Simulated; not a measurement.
# Li2TlMg, r2SCAN: a self-consistent calculation at fixed positions

Program: an electronic-structure code (development build), plane waves with its own PAW datasets. The cell is strained, with displaced atoms. It was generated, and needn't be a real material.

## Input

Lengths are in Å, energies in eV and positions fractional. Keys for the starting density, mixing and convergence are left out.

```yaml
crystal:
  lattice:
    - [0.015164, 3.471483, 3.559987]
    - [3.5122, 0.074117, 3.501034]
    - [3.617789, 3.518119, -0.031472]
  atoms:
    - { symbol: Li, position: [0.246147, 0.242674, 0.251375] }
    - { symbol: Li, position: [0.753602, 0.755359, 0.748048] }
    - { symbol: Tl, position: [0.524901, 0.511237, 0.48332] }
    - { symbol: Mg, position: [0.987505, 0.997892, 0.019902] }
kpoints:
  mp_grid: { grid: [5, 5, 4], shift: [0.5, 0.0, 0.0] }
magnetization:
  spin_polarized: false
scf:
  occupations: { method: gaussian, width: 0.2256 }
  lower_state_search: "off"
hamiltonian:
  pseudopotentials: { kind: paw }
  xc: r2scan
basis:
  ecutwfc: 500
```

## Result

- Free energy: -13795.9709 eV per cell, -3448.9927 eV per atom (its zero depends on the PAW datasets)
- Energy extrapolated to zero smearing: -13795.9509 eV per cell
- Valence electrons: 29
- k-points at the start of the run: 51
- Spin: not polarised

Electrons near each atom are the smooth valence density's integral over a sphere (radii in Å: Li 1.40, Tl 1.40, Mg 1.40). The spheres may overlap, only waves up to 11 Å⁻¹ are summed, and the values aren't ionic charges.

| Atom | Electrons |
|---|---|
| Li 1 | 2.58 |
| Li 2 | 2.57 |
| Tl 3 | 11.30 |
| Mg 4 | 8.73 |

Long-wave Fourier components of the smooth valence density, as its integral over the cell times exp(-iG·r), in electrons:

| h k l | d, Å | Re | Im |
|---|---|---|---|
| 0 0 1 | 4.134 | -1.22 | -1.96 |
| 1 1 1 | 4.087 | -1.30 | 0.84 |
| 1 0 0 | 4.061 | -0.92 | 2.04 |
| 0 1 0 | 3.972 | -0.81 | 0.73 |
| 0 1 1 | 3.555 | 11.6 | -0.61 |
| 1 1 0 | 3.545 | 11.4 | -1.16 |
| 1 0 1 | 3.456 | 11.4 | -0.77 |
| 1 0 -1 | 2.543 | 15.1 | -0.12 |
| 1 1 2 | 2.522 | 15.2 | -1.09 |
| 2 1 1 | 2.485 | 14.9 | -1.16 |
| 1 2 1 | 2.479 | 15.0 | -1.11 |
| 0 1 -1 | 2.464 | 14.9 | -0.03 |
| 1 -1 0 | 2.436 | 14.9 | -0.05 |
| 0 1 2 | 2.172 | 1.48 | -2.04 |

This state isn't known to be the ground state.
